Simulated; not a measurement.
# RbScSe2, PBE: a self-consistent calculation at fixed positions

Program: an electronic-structure code (development build), plane waves with its own PAW datasets. The cell is a known structure type with other elements put in, then strained and with its atoms displaced. It was generated, and needn't be a real material.

## Input

Lengths are in Å, energies in eV and positions fractional. Keys for the starting density, mixing and convergence are left out.

```yaml
crystal:
  lattice:
    - [1.903282, 3.374699, -0.0518]
    - [-1.894347, 3.36954, -0.027029]
    - [-0.051823, -2.33782, 7.684882]
  atoms:
    - { symbol: Rb, position: [0.958883, 0.012136, 0.022908] }
    - { symbol: Sc, position: [0.495189, 0.537504, 0.515016] }
    - { symbol: Se, position: [0.168519, 0.26013, 0.691593] }
    - { symbol: Se, position: [0.76879, 0.81475, 0.308424] }
kpoints:
  mp_grid: { grid: [6, 6, 3], shift: [0.5, 0.0, 0.5] }
magnetization:
  spin_polarized: false
scf:
  occupations: { method: fermi_dirac }
  lower_state_search: "off"
hamiltonian:
  pseudopotentials: { kind: paw }
  xc: pbe
basis:
  ecutwfc: 420
```

## Result

- Free energy: -16347.0215 eV per cell, -4086.7554 eV per atom (its zero depends on the PAW datasets)
- Energy extrapolated to zero smearing: -16347.0214 eV per cell
- Valence electrons: 52
- k-points at the start of the run: 54
- Spin: not polarised

Electrons near each atom are the smooth valence density's integral over a sphere (radii in Å: Rb 1.40, Sc 1.40, Se 1.40). The spheres may overlap, only waves up to 11 Å⁻¹ are summed, and the values aren't ionic charges.

| Atom | Electrons |
|---|---|
| Rb 1 | 7.53 |
| Sc 2 | 9.67 |
| Se 3 | 15.26 |
| Se 4 | 15.19 |

Long-wave Fourier components of the smooth valence density, as its integral over the cell times exp(-iG·r), in electrons:

| h k l | d, Å | Re | Im |
|---|---|---|---|
| 0 0 1 | 7.657 | -12.9 | -0.21 |
| 0 0 2 | 3.828 | -6.21 | -2.91 |
| 1 1 -1 | 3.347 | -5.11 | 2.40 |
| 0 1 0 | 3.272 | 1.94 | 0.30 |
| 1 0 0 | 3.268 | 4.81 | 2.41 |
| 1 1 0 | 3.215 | -9.23 | 0.23 |
| 1 0 -1 | 3.202 | -11.6 | -1.89 |
| 0 1 -1 | 3.177 | -10.7 | 4.57 |
| 1 1 -2 | 2.938 | 30.8 | 0.91 |
| 0 1 1 | 2.864 | 27.3 | -7.04 |
| 1 0 1 | 2.841 | 25.9 | 3.29 |
| 1 0 -2 | 2.716 | 5.60 | 2.26 |
| 1 1 1 | 2.688 | 13.4 | 1.26 |
| 0 1 -2 | 2.683 | 8.26 | -1.52 |

This state isn't known to be the ground state.
